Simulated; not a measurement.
# Ni4Nd2Si4, PBE +U: a self-consistent calculation at fixed positions

Program: an electronic-structure code (development build), plane waves with its own PAW datasets. The cell matches entry 1537828 of the Crystallography Open Database, at 1.025 times its volume per atom.

## Input

Lengths are in Å, energies in eV and positions fractional. Keys for the starting density, mixing and convergence are left out.

```yaml
crystal:
  lattice:
    - [-2.02756233, 2.02756233, 4.83852392]
    - [2.02756233, -2.02756233, 4.83852392]
    - [4.05512465, 4.05512465, -9.67704784]
  atoms:
    - { symbol: Ni, position: [0.75, 0.25, 0.25], spin: 2.0 }
    - { symbol: Ni, position: [0.75, 0.25, 0.75], spin: -2.0 }
    - { symbol: Ni, position: [0.25, 0.75, 0.25], spin: 2.0 }
    - { symbol: Ni, position: [0.25, 0.75, 0.75], spin: -2.0 }
    - { symbol: Nd, position: [0.0, 0.0, 0.0], spin: 3.0 }
    - { symbol: Nd, position: [0.0, 0.0, 0.5], spin: -3.0 }
    - { symbol: Si, position: [0.371, 0.371, 0.0], spin: 0.0 }
    - { symbol: Si, position: [0.371, 0.371, 0.5], spin: 0.0 }
    - { symbol: Si, position: [0.629, 0.629, 0.0], spin: 0.0 }
    - { symbol: Si, position: [0.629, 0.629, 0.5], spin: 0.0 }
kpoints:
  mp_grid: { grid: [5, 5, 3], shift: [0.0, 0.0, 0.0] }
magnetization:
  spin_polarized: true
scf:
  occupations: { method: cold, width: 0.0138 }
hamiltonian:
  pseudopotentials: { kind: paw }
  xc: pbe
  hubbard:
    projectors: all-electron-ortho-atomic
    sites:
      - { species: Nd, l: f, u_eff: 2.73 }
      - { species: Ni, l: d, u_eff: 1.63 }
basis:
  ecutwfc: 420
```

## Result

- Free energy: -40567.8331 eV per cell, -4056.7833 eV per atom (its zero depends on the PAW datasets)
- Energy extrapolated to zero smearing: -40567.8332 eV per cell
- Valence electrons: 116
- k-points at the start of the run: 38 (the crystal's symmetry wasn't imposed)
- Spin: collinear
- Total spin moment of the cell: about 0.1 μB

Electrons near each atom are the smooth valence density's integral over a sphere (radii in Å: Ni 1.38, Nd 1.40, Si 1.40). The spheres may overlap, only waves up to 11 Å⁻¹ are summed, and the values aren't ionic charges. The spin moments are the program's own, from other spheres that don't overlap.

| Atom | Electrons | Spin moment, μB |
|---|---|---|
| Ni 1 | 17.88 | 0.01 |
| Ni 2 | 17.88 | 0.01 |
| Ni 3 | 17.88 | 0.01 |
| Ni 4 | 17.88 | 0.01 |
| Nd 5 | 11.51 | 3.04 |
| Nd 6 | 11.51 | -3.04 |
| Si 7 | 3.60 | 0.00 |
| Si 8 | 3.60 | 0.00 |
| Si 9 | 3.60 | 0.00 |
| Si 10 | 3.60 | 0.00 |

Long-wave Fourier components of the smooth valence density, as its integral over the cell times exp(-iG·r), in electrons:

| h k l | d, Å | Re | Im |
|---|---|---|---|
| 1 1 -2 | 4.838 | -44.5 | 0.00 |
| 0 1 0 | 3.740 | 11.6 | 0.00 |
| 0 1 -2 | 3.740 | 11.6 | 0.00 |
| 1 0 0 | 3.740 | 11.6 | 0.00 |
| 1 0 -2 | 3.740 | 11.6 | 0.00 |
| 1 -1 0 | 2.867 | -37.5 | 0.00 |
| 0 0 2 | 2.867 | -37.5 | 0.00 |
| 1 2 -2 | 2.524 | 11.8 | 0.00 |
| 1 2 -4 | 2.524 | 11.8 | 0.00 |
| 2 1 -4 | 2.524 | 11.8 | 0.00 |
| 2 1 -2 | 2.524 | 11.8 | 0.00 |
| 0 2 -2 | 2.467 | 58.5 | 0.00 |
| 2 0 -2 | 2.467 | 58.5 | 0.00 |
| 1 1 0 | 2.467 | 58.5 | 0.00 |

This state isn't known to be the ground state. An open f shell has many self-consistent states, and a run often ends in a higher one.
